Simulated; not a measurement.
# Ga2Ag2Ba, a composed functional: a self-consistent calculation at fixed positions

Program: an electronic-structure code (development build), plane waves with its own PAW datasets. The cell is a known structure type with other elements put in, at an estimated volume. It was generated, and needn't be a real material.

## Input

Lengths are in Å, energies in eV and positions fractional. Keys for the starting density, mixing and convergence are left out.

```yaml
crystal:
  lattice:
    - [0.0, 4.622972, 0.0]
    - [4.622972, 0.0, 0.0]
    - [2.311486, 2.311486, -5.39515]
  atoms:
    - { symbol: Ga, position: [0.38, 0.38, 0.24] }
    - { symbol: Ga, position: [0.62, 0.62, 0.76] }
    - { symbol: Ag, position: [0.75, 0.25, 0.5] }
    - { symbol: Ag, position: [0.25, 0.75, 0.5] }
    - { symbol: Ba, position: [0.0, 0.0, 0.0] }
kpoints:
  mp_grid: { grid: [3, 3, 2], shift: [0, 0, 0] }
magnetization:
  spin_polarized: false
scf:
  occupations: { method: fermi_dirac }
hamiltonian:
  pseudopotentials: { kind: paw }
  xc: { exchange: pbesol, correlation: pbesol, exx: { coeff: 0.381 } }
basis:
  ecutwfc: 420
```

## Result

The hybrid ran on the mesh above. Its free energy and density were then corrected to a 4×4×4 mesh, by adding the change that a PBEsol run showed between the two meshes.

- Free energy: -28540.8385 eV per cell, -5708.1677 eV per atom (its zero depends on the PAW datasets)
- Valence electrons: 74
- k-points at the start of the run: 8
- Spin: not polarised

Electrons near each atom are the smooth valence density's integral over a sphere (radii in Å: Ga 1.40, Ag 1.40, Ba 1.40). The spheres may overlap, only waves up to 11 Å⁻¹ are summed, and the values aren't ionic charges.

| Atom | Electrons |
|---|---|
| Ga 1 | 11.98 |
| Ga 2 | 11.98 |
| Ag 3 | 18.15 |
| Ag 4 | 18.15 |
| Ba 5 | 7.33 |

Long-wave Fourier components of the smooth valence density, as its integral over the cell times exp(-iG·r), in electrons:

| h k l | d, Å | Re | Im |
|---|---|---|---|
| 0 0 1 | 5.395 | -24.9 | 0.00 |
| 0 1 0 | 4.249 | -9.98 | 0.00 |
| 0 1 1 | 4.249 | -9.96 | 0.00 |
| 1 0 0 | 4.249 | -9.98 | 0.00 |
| 1 0 1 | 4.249 | -9.96 | 0.00 |
| 1 1 1 | 3.269 | -3.92 | 0.00 |
| 1 -1 0 | 3.269 | -3.91 | 0.00 |
| 0 1 2 | 2.839 | 14.2 | 0.00 |
| 0 1 -1 | 2.839 | 14.2 | 0.00 |
| 1 0 2 | 2.839 | 14.2 | 0.00 |
| 1 0 -1 | 2.839 | 14.2 | 0.00 |
| 1 1 0 | 2.796 | 28.0 | 0.00 |
| 1 1 2 | 2.796 | 28.0 | 0.00 |
| 1 -1 1 | 2.796 | 28.0 | 0.00 |

This state isn't known to be the ground state.
